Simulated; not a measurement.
# Ta2S4Cu2, r2SCAN: a self-consistent calculation at fixed positions

Program: an electronic-structure code (development build), plane waves with its own PAW datasets. The cell is a known structure type with other elements put in, at an estimated volume. It was generated, and needn't be a real material.

## Input

Lengths are in Å, energies in eV and positions fractional. Keys for the starting density, mixing and convergence are left out.

```yaml
crystal:
  lattice:
    - [1.57303635, 2.72457543, 0.0]
    - [-1.57303635, 2.72457543, 0.0]
    - [0.0, 0.0, 16.59261366]
  atoms:
    - { symbol: Ta, position: [0.3333, 0.3334, 0.25] }
    - { symbol: Ta, position: [0.6666, 0.6667, 0.75] }
    - { symbol: S, position: [0.0, 0.0, 0.1606] }
    - { symbol: S, position: [0.0, 0.0, 0.6606] }
    - { symbol: S, position: [0.0, 0.0, 0.3394] }
    - { symbol: S, position: [0.0, 0.0, 0.8394] }
    - { symbol: Cu, position: [0.0, 0.0, 0.0] }
    - { symbol: Cu, position: [0.0, 0.0, 0.5] }
kpoints:
  mp_grid: { grid: [7, 7, 1], shift: [0.0, 0.0, 0.5] }
magnetization:
  spin_polarized: false
scf:
  occupations: { method: fermi_dirac, width: 0.0491 }
  lower_state_search: "off"
hamiltonian:
  pseudopotentials: { kind: paw }
  xc: r2scan
basis:
  ecutwfc: 500
```

## Result

- Free energy: -36778.1190 eV per cell, -4597.2649 eV per atom (its zero depends on the PAW datasets)
- Energy extrapolated to zero smearing: -36778.0994 eV per cell
- Valence electrons: 88
- k-points at the start of the run: 16
- Spin: not polarised

Electrons near each atom are the smooth valence density's integral over a sphere (radii in Å: Ta 1.40, S 1.32, Cu 1.40). The spheres may overlap, only waves up to 11 Å⁻¹ are summed, and the values aren't ionic charges.

| Atom | Electrons |
|---|---|
| Ta 1 | 11.92 |
| Ta 2 | 11.92 |
| S 3 | 5.76 |
| S 4 | 5.76 |
| S 5 | 5.76 |
| S 6 | 5.76 |
| Cu 7 | 18.05 |
| Cu 8 | 18.05 |

Long-wave Fourier components of the smooth valence density, as its integral over the cell times exp(-iG·r), in electrons:

| h k l | d, Å | Re | Im |
|---|---|---|---|
| 0 0 2 | 8.296 | 3.63 | 0.00 |
| 0 0 4 | 4.148 | 40.6 | 0.00 |
| 0 0 6 | 2.765 | 24.9 | 0.00 |
| 0 1 0 | 2.725 | 30.8 | 0.00 |
| 1 0 0 | 2.725 | 30.8 | 0.00 |
| 1 1 0 | 2.725 | 30.8 | 0.00 |
| 0 1 1 | 2.689 | -9.98 | 0.00 |
| 0 1 -1 | 2.689 | 9.98 | 0.00 |
| 1 0 1 | 2.689 | -9.98 | 0.00 |
| 1 0 -1 | 2.689 | 9.98 | 0.00 |
| 1 1 1 | 2.689 | 9.98 | 0.00 |
| 1 1 -1 | 2.689 | -9.98 | 0.00 |
| 0 1 2 | 2.589 | 29.1 | 0.00 |
| 0 1 -2 | 2.589 | 29.1 | 0.00 |

This state isn't known to be the ground state.
